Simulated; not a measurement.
# Cl6Cs2, PBE with spin-orbit coupling: a self-consistent calculation at fixed positions

Program: an electronic-structure code (development build), plane waves with its own PAW datasets. The cell is a known structure type with other elements put in, at an estimated volume. It was generated, and needn't be a real material.

## Input

Lengths are in Å, energies in eV and positions fractional. Keys for the starting density, mixing and convergence are left out.

```yaml
crystal:
  lattice:
    - [7.849746, 0.0, 0.0]
    - [-3.924873, 6.79808, 0.0]
    - [0.0, 0.0, 4.481012]
  atoms:
    - { symbol: Cl, position: [0.3877, 0.3019, 0.25] }
    - { symbol: Cl, position: [0.0858, 0.3877, 0.75] }
    - { symbol: Cl, position: [0.6981, 0.0858, 0.25] }
    - { symbol: Cl, position: [0.6123, 0.6981, 0.75] }
    - { symbol: Cl, position: [0.9142, 0.6123, 0.25] }
    - { symbol: Cl, position: [0.3019, 0.9142, 0.75] }
    - { symbol: Cs, position: [0.3333, 0.6667, 0.25] }
    - { symbol: Cs, position: [0.6666, 0.3333, 0.75] }
kpoints:
  mp_grid: { grid: [3, 3, 4], shift: [0.0, 0.0, 0.0] }
magnetization:
  noncollinear: true
  spin_orbit: true
scf:
  occupations: { method: gaussian, width: 0.0127 }
hamiltonian:
  pseudopotentials: { kind: paw_fr }
  xc: pbe
basis:
  ecutwfc: 420
```

## Result

- Free energy: -17829.1514 eV per cell, -2228.6439 eV per atom (its zero depends on the PAW datasets)
- Energy extrapolated to zero smearing: -17829.1504 eV per cell
- Valence electrons: 60
- k-points at the start of the run: 15
- Spin: spinor wavefunctions, with every site's spin moment under 0.01 μB

Electrons near each atom are the smooth valence density's integral over a sphere (radii in Å: Cl 1.28, Cs 1.40). The spheres may overlap, only waves up to 11 Å⁻¹ are summed, and the values aren't ionic charges.

| Atom | Electrons |
|---|---|
| Cl 1 | 6.03 |
| Cl 2 | 6.03 |
| Cl 3 | 6.03 |
| Cl 4 | 6.03 |
| Cl 5 | 6.03 |
| Cl 6 | 6.03 |
| Cs 7 | 6.72 |
| Cs 8 | 6.72 |

Long-wave Fourier components of the smooth valence density, as its integral over the cell times exp(-iG·r), in electrons:

| h k l | d, Å | Re | Im |
|---|---|---|---|
| 0 1 0 | 6.798 | -9.70 | 0.00 |
| 1 0 0 | 6.798 | -9.70 | 0.00 |
| 1 -1 0 | 6.798 | -9.70 | 0.00 |
| 1 1 0 | 3.925 | -1.44 | 0.00 |
| 1 -2 0 | 3.925 | -1.44 | 0.00 |
| 2 -1 0 | 3.925 | -1.44 | 0.01 |
| 0 1 1 | 3.741 | 0.16 | 0.00 |
| 0 1 -1 | 3.741 | -0.16 | 0.00 |
| 1 0 1 | 3.741 | -0.16 | 0.00 |
| 1 0 -1 | 3.741 | 0.16 | 0.00 |
| 1 -1 1 | 3.741 | 0.16 | 0.00 |
| 1 -1 -1 | 3.741 | -0.16 | 0.00 |
| 0 2 0 | 3.399 | -4.95 | 0.00 |
| 2 0 0 | 3.399 | -4.94 | 0.00 |

A later search on this cell and these settings reached a state 10 meV per atom lower, so the state above isn't the ground state.
